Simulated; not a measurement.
# Cu2Bi2Ba2, a composed functional: a self-consistent calculation at fixed positions

Program: an electronic-structure code (development build), plane waves with its own PAW datasets. The cell is strained, with displaced atoms. It was generated, and needn't be a real material.

## Input

Lengths are in Å, energies in eV and positions fractional. Keys for the starting density, mixing and convergence are left out.

```yaml
crystal:
  lattice:
    - [4.682528, 0.013309, -0.038511]
    - [-2.329739, 4.068475, -0.024718]
    - [-0.076907, -0.101401, 9.3938]
  atoms:
    - { symbol: Cu, position: [0.318906, 0.614742, 0.769182] }
    - { symbol: Cu, position: [0.722078, 0.329835, 0.273194] }
    - { symbol: Bi, position: [0.360967, 0.70919, 0.262362] }
    - { symbol: Bi, position: [0.698599, 0.382998, 0.746398] }
    - { symbol: Ba, position: [0.908379, 0.947491, 0.000281] }
    - { symbol: Ba, position: [0.057647, 0.114314, 0.493531] }
kpoints:
  mp_grid: { grid: [5, 5, 2], shift: [0.0, 0.5, 0.0] }
magnetization:
  spin_polarized: false
scf:
  occupations: { method: fermi_dirac }
  lower_state_search: "off"
hamiltonian:
  pseudopotentials: { kind: paw }
  xc: { exchange: slater, correlation: vwn5 }
basis:
  ecutwfc: 420
```

## Result

- Free energy: -48848.6824 eV per cell, -8141.4471 eV per atom (its zero depends on the PAW datasets)
- Energy extrapolated to zero smearing: -48848.6738 eV per cell
- Valence electrons: 88
- k-points at the start of the run: 26
- Spin: not polarised

Electrons near each atom are the smooth valence density's integral over a sphere (radii in Å: Cu 1.40, Bi 1.40, Ba 1.40). The spheres may overlap, only waves up to 11 Å⁻¹ are summed, and the values aren't ionic charges.

| Atom | Electrons |
|---|---|
| Cu 1 | 18.52 |
| Cu 2 | 18.50 |
| Bi 3 | 13.09 |
| Bi 4 | 13.10 |
| Ba 5 | 7.39 |
| Ba 6 | 7.40 |

Long-wave Fourier components of the smooth valence density, as the integral over the cell of the density times exp(-iG·r), in electrons:

| h k l | d, Å | Re | Im |
|---|---|---|---|
| 0 0 1 | 9.391 | -1.87 | -0.26 |
| 0 0 2 | 4.696 | -43.0 | 10.6 |
| 0 1 0 | 4.074 | -21.4 | -2.22 |
| 1 0 0 | 4.069 | -10.3 | 4.17 |
| 1 -1 0 | 4.050 | -17.4 | 7.51 |
| 1 0 -1 | 3.768 | -13.2 | 1.61 |
| 0 1 -1 | 3.768 | 9.24 | 16.7 |
| 1 -1 -1 | 3.724 | 9.92 | -6.93 |
| 1 -1 1 | 3.714 | -6.06 | 11.6 |
| 0 1 1 | 3.709 | -7.43 | -1.80 |
| 1 0 1 | 3.700 | 12.7 | -0.30 |
| 0 0 3 | 3.130 | 3.49 | -1.12 |
| 1 0 -2 | 3.114 | 22.4 | 0.84 |
| 0 1 -2 | 3.111 | 31.8 | 3.99 |

This state isn't known to be the ground state.
